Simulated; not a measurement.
# B8Ir8La4, r2SCAN: a self-consistent calculation at fixed positions

Program: an electronic-structure code (development build), plane waves with its own PAW datasets. The cell is disordered. It was generated, and needn't be a real material.

## Input

Lengths are in Å, energies in eV and positions fractional. Keys for the starting density, mixing and convergence are left out.

```yaml
crystal:
  lattice:
    - [7.206782, 0.396048, -0.050646]
    - [1.439816, 6.711406, -1.199659]
    - [0.346009, 0.391101, 6.30426]
  atoms:
    - { symbol: B, position: [0.373028, 0.419659, 0.611893] }
    - { symbol: B, position: [0.95421, 0.951017, 0.620975] }
    - { symbol: B, position: [0.257704, 0.99357, 0.554497] }
    - { symbol: B, position: [0.347451, 0.865676, 0.289171] }
    - { symbol: B, position: [0.084091, 0.100696, 0.783148] }
    - { symbol: B, position: [0.607304, 0.84443, 0.24564] }
    - { symbol: B, position: [0.135951, 0.679699, 0.36659] }
    - { symbol: B, position: [0.455077, 0.472614, 0.977281] }
    - { symbol: Ir, position: [0.684307, 0.334861, 0.607035] }
    - { symbol: Ir, position: [0.538973, 0.594223, 0.372193] }
    - { symbol: Ir, position: [0.216745, 0.733419, 0.690409] }
    - { symbol: Ir, position: [0.307995, 0.957725, 0.976625] }
    - { symbol: Ir, position: [0.06494, 0.455801, 0.621389] }
    - { symbol: Ir, position: [0.792586, 0.144108, 0.916337] }
    - { symbol: Ir, position: [0.202283, 0.326213, 0.946993] }
    - { symbol: Ir, position: [0.033963, 0.8077, 0.049303] }
    - { symbol: La, position: [0.608941, 0.915484, 0.645953] }
    - { symbol: La, position: [0.48257, 0.213148, 0.24775] }
    - { symbol: La, position: [0.000238, 0.189774, 0.283032] }
    - { symbol: La, position: [0.778374, 0.559491, 0.974298] }
kpoints:
  mp_grid: { grid: [3, 3, 3], shift: [0.5, 0.5, 0.5] }
magnetization:
  spin_polarized: false
scf:
  occupations: { method: fermi_dirac }
  lower_state_search: "off"
hamiltonian:
  pseudopotentials: { kind: paw }
  xc: r2scan
basis:
  ecutwfc: 500
```

## Result

- Free energy: -121891.6625 eV per cell, -6094.5831 eV per atom (its zero depends on the PAW datasets)
- Energy extrapolated to zero smearing: -121891.4572 eV per cell
- Valence electrons: 204
- k-points at the start of the run: 14
- Spin: not polarised

Electrons near each atom are the smooth valence density's integral over a sphere (radii in Å: B 1.15, Ir 1.40, La 1.40). The spheres may overlap, only waves up to 11 Å⁻¹ are summed, and the values aren't ionic charges.

| Atom | Electrons |
|---|---|
| B 1 | 2.89 |
| B 2 | 2.80 |
| B 3 | 2.97 |
| B 4 | 3.07 |
| B 5 | 3.21 |
| B 6 | 2.90 |
| B 7 | 2.43 |
| B 8 | 2.43 |
| Ir 9 | 16.27 |
| Ir 10 | 16.31 |
| Ir 11 | 16.59 |
| Ir 12 | 16.51 |
| Ir 13 | 16.25 |
| Ir 14 | 16.36 |
| Ir 15 | 16.30 |
| Ir 16 | 16.09 |
| La 17 | 8.50 |
| La 18 | 8.61 |
| La 19 | 8.53 |
| La 20 | 8.56 |

Long-wave Fourier components of the smooth valence density, as its integral over the cell times exp(-iG·r), in electrons:

| h k l | d, Å | Re | Im |
|---|---|---|---|
| 1 0 0 | 6.946 | 7.48 | -15.4 |
| 0 1 0 | 6.681 | -5.05 | -5.98 |
| 0 0 1 | 6.273 | 14.0 | 24.1 |
| 1 1 0 | 5.624 | 22.0 | -6.46 |
| 0 1 -1 | 4.869 | 22.8 | 0.16 |
| 1 0 1 | 4.854 | 23.5 | 3.69 |
| 1 0 -1 | 4.480 | 13.2 | -26.9 |
| 0 1 1 | 4.325 | 32.6 | -7.53 |
| 1 -1 0 | 4.278 | -17.8 | -3.52 |
| 1 1 -1 | 4.261 | 1.54 | 2.42 |
| 1 1 1 | 4.118 | -16.9 | 5.61 |
| 1 -1 1 | 3.760 | 1.10 | -40.6 |
| 2 1 0 | 3.486 | -6.22 | 34.1 |
| 2 0 0 | 3.473 | -9.67 | -26.0 |

This state isn't known to be the ground state.
